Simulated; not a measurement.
# NaBeH3, PBE: a self-consistent calculation at fixed positions

Program: an electronic-structure code (development build), plane waves with its own PAW datasets. The cell is strained, with displaced atoms. It was generated, and needn't be a real material.

## Input

Lengths are in Å, energies in eV and positions fractional. Keys for the starting density, mixing and convergence are left out.

```yaml
crystal:
  lattice:
    - [3.273225, -0.032208, -0.068737]
    - [-0.032208, 3.275782, 0.020034]
    - [-0.068737, 0.020034, 3.334378]
  atoms:
    - { symbol: Na, position: [0.508233, 0.497051, 0.496999] }
    - { symbol: Be, position: [0.998052, 0.998254, 0.014624] }
    - { symbol: H, position: [0.007234, 0.002406, 0.491518] }
    - { symbol: H, position: [0.519833, 0.997191, 0.994322] }
    - { symbol: H, position: [0.002425, 0.485669, 0.993262] }
kpoints:
  mp_grid: { grid: [6, 6, 5], shift: [0.5, 0.5, 0.0] }
magnetization:
  spin_polarized: false
scf:
  occupations: { method: gaussian, width: 0.1486 }
  lower_state_search: "off"
hamiltonian:
  pseudopotentials: { kind: paw }
  xc: pbe
basis:
  ecutwfc: 420
```

## Result

- Free energy: -1627.0066 eV per cell, -325.4013 eV per atom (its zero depends on the PAW datasets)
- Energy extrapolated to zero smearing: -1627.0066 eV per cell
- Valence electrons: 14
- k-points at the start of the run: 90
- Spin: not polarised

Electrons near each atom are the smooth valence density's integral over a sphere (radii in Å: Na 1.40, Be 1.31, H 0.66). The spheres may overlap, only waves up to 11 Å⁻¹ are summed, and the values aren't ionic charges.

| Atom | Electrons |
|---|---|
| Na 1 | 8.46 |
| Be 2 | 2.20 |
| H 3 | 0.71 |
| H 4 | 0.72 |
| H 5 | 0.71 |

Long-wave Fourier components of the smooth valence density, as its integral over the cell times exp(-iG·r), in electrons:

| h k l | d, Å | Re | Im |
|---|---|---|---|
| 0 0 1 | 3.332 | -5.45 | -0.20 |
| 0 1 0 | 3.275 | -5.43 | -0.20 |
| 1 0 0 | 3.271 | -5.42 | 0.43 |
| 1 0 -1 | 2.384 | 5.54 | -0.23 |
| 0 1 1 | 2.349 | 5.49 | 0.10 |
| 1 -1 0 | 2.337 | 5.47 | -0.25 |
| 0 1 -1 | 2.322 | 5.45 | 0.03 |
| 1 1 0 | 2.292 | 5.39 | -0.20 |
| 1 0 1 | 2.287 | 5.38 | -0.14 |
| 1 -1 -1 | 1.948 | -6.59 | 0.71 |
| 1 1 -1 | 1.907 | -6.48 | 0.40 |
| 1 -1 1 | 1.880 | -6.39 | 0.34 |
| 1 1 1 | 1.870 | -6.37 | 0.05 |
| 0 0 2 | 1.666 | 5.54 | 0.28 |

This state isn't known to be the ground state.
